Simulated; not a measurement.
# KF3V, r2SCAN with spin-orbit coupling: a self-consistent calculation at fixed positions

Program: an electronic-structure code (development build), plane waves with its own PAW datasets. The cell is a known structure type with other elements put in, then strained and with its atoms displaced. It was generated, and needn't be a real material.

## Input

Lengths are in Å, energies in eV and positions fractional. Keys for the starting density, mixing and convergence are left out.

```yaml
crystal:
  lattice:
    - [4.1574, -0.03394, 0.064234]
    - [-0.03394, 4.129187, -0.10448]
    - [0.064234, -0.10448, 4.015526]
  atoms:
    - { symbol: K, position: [0.997599, 0.02387, 0.026117] }
    - { symbol: F, position: [0.519057, 0.421196, 0.96491] }
    - { symbol: F, position: [0.011275, 0.496806, 0.568034] }
    - { symbol: F, position: [0.526498, 0.987348, 0.51637] }
    - { symbol: V, position: [0.488621, 0.407207, 0.440663], spin: 2, spin_axis: [0.01599, -0.02601, 0.99953] }
kpoints:
  mp_grid: { grid: [4, 5, 5], shift: [0.0, 0.5, 0.0] }
magnetization:
  noncollinear: true
  spin_orbit: true
scf:
  occupations: { method: cold, width: 0.0176 }
hamiltonian:
  pseudopotentials: { kind: paw_fr }
  xc: r2scan
basis:
  ecutwfc: 500
```

## Result

- Free energy: -6892.6771 eV per cell, -1378.5354 eV per atom (its zero depends on the PAW datasets)
- Energy extrapolated to zero smearing: -6892.6771 eV per cell
- Valence electrons: 43
- k-points at the start of the run: 100
- Spin: spinor wavefunctions
- Total spin moment of the cell: about (0.1, -0.1, 3.0) μB

Electrons near each atom are the smooth valence density's integral over a sphere (radii in Å: K 1.40, F 0.96, V 1.40). The spheres may overlap, only waves up to 11 Å⁻¹ are summed, and the values aren't ionic charges. The spin moments are the program's own, under a smooth weight round each atom that overlaps its neighbours', so an atom can show some of a neighbour's spin and they needn't add up to the total.

| Atom | Electrons | Spin moment (x, y, z), μB |
|---|---|---|
| K 1 | 7.86 | 0.00, 0.00, 0.02 |
| F 2 | 6.80 | 0.01, -0.01, 0.28 |
| F 3 | 6.74 | 0.00, 0.00, 0.16 |
| F 4 | 6.82 | 0.01, -0.01, 0.31 |
| V 5 | 12.77 | 0.04, -0.06, 2.40 |

Long-wave Fourier components of the smooth valence density, as its integral over the cell times exp(-iG·r), in electrons:

| h k l | d, Å | Re | Im |
|---|---|---|---|
| 1 0 0 | 4.155 | -9.74 | 0.72 |
| 0 1 0 | 4.125 | -7.56 | -9.05 |
| 0 0 1 | 4.010 | -8.76 | -0.02 |
| 0 1 -1 | 2.951 | 7.40 | 1.70 |
| 1 -1 0 | 2.950 | 5.87 | -4.61 |
| 1 0 1 | 2.931 | 7.35 | 3.47 |
| 1 1 0 | 2.905 | 5.54 | 7.13 |
| 1 0 -1 | 2.842 | 7.72 | -1.99 |
| 0 1 1 | 2.805 | 4.61 | -0.41 |
| 1 -1 1 | 2.445 | 10.1 | -4.95 |
| 1 1 -1 | 2.369 | 10.9 | 0.67 |
| 1 1 1 | 2.337 | 12.7 | -7.47 |
| 1 -1 -1 | 2.313 | 11.3 | 4.00 |
| 2 0 0 | 2.078 | 21.4 | -1.98 |

This state isn't known to be the ground state.
